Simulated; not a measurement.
# LuN, Hartree-Fock: a self-consistent calculation at fixed positions

Program: an electronic-structure code (development build), plane waves with its own PAW datasets. The cell is a known structure type with other elements put in, at an estimated volume. It was generated, and needn't be a real material.

## Input

Lengths are in Å, energies in eV and positions fractional. Keys for the starting density, mixing and convergence are left out.

```yaml
crystal:
  lattice:
    - [0.0, 2.350701, 2.350701]
    - [2.350701, 0.0, 2.350701]
    - [2.350701, 2.350701, 0.0]
  atoms:
    - { symbol: Lu, position: [0.0, 0.0, 0.0] }
    - { symbol: "N", position: [0.5, 0.5, 0.5] }
kpoints:
  mp_grid: { grid: [4, 4, 4], shift: [0, 0, 0] }
magnetization:
  spin_polarized: false
scf:
  occupations: { method: methfessel_paxton, width: 0.0127 }
hamiltonian:
  pseudopotentials: { kind: paw }
  xc: hf
basis:
  ecutwfc: 420
```

## Result

The hybrid ran on the mesh above. Its free energy and density were then corrected to a 7×7×7 mesh, by adding the change that a PBE run showed between the two meshes.

- Free energy: -14989.5145 eV per cell, -7494.7573 eV per atom (its zero depends on the PAW datasets)
- Valence electrons: 30
- k-points at the start of the run: 8
- Spin: not polarised

Electrons near each atom are the smooth valence density's integral over a sphere (radii in Å: Lu 1.40, N 1.02). The spheres may overlap, only waves up to 11 Å⁻¹ are summed, and the values aren't ionic charges.

| Atom | Electrons |
|---|---|
| Lu 1 | 23.04 |
| N 2 | 5.14 |

Long-wave Fourier components of the smooth valence density, as its integral over the cell times exp(-iG·r), in electrons:

| h k l | d, Å | Re | Im |
|---|---|---|---|
| 0 0 1 | 2.714 | 12.9 | 0.00 |
| 0 1 0 | 2.714 | 12.9 | 0.00 |
| 1 0 0 | 2.714 | 12.9 | 0.00 |
| 1 1 1 | 2.714 | 12.9 | 0.00 |
| 0 1 1 | 2.351 | 17.4 | 0.00 |
| 1 0 1 | 2.351 | 17.4 | 0.00 |
| 1 1 0 | 2.351 | 17.4 | 0.00 |
| 0 1 -1 | 1.662 | 11.4 | 0.00 |
| 1 0 -1 | 1.662 | 11.4 | 0.00 |
| 1 1 2 | 1.662 | 11.4 | 0.00 |
| 1 2 1 | 1.662 | 11.4 | 0.00 |
| 1 -1 0 | 1.662 | 11.4 | 0.00 |
| 2 1 1 | 1.662 | 11.4 | 0.00 |
| 0 1 2 | 1.417 | 7.01 | 0.00 |

A later search on this cell and these settings reached a state 37 meV per atom lower, so the state above isn't the ground state.
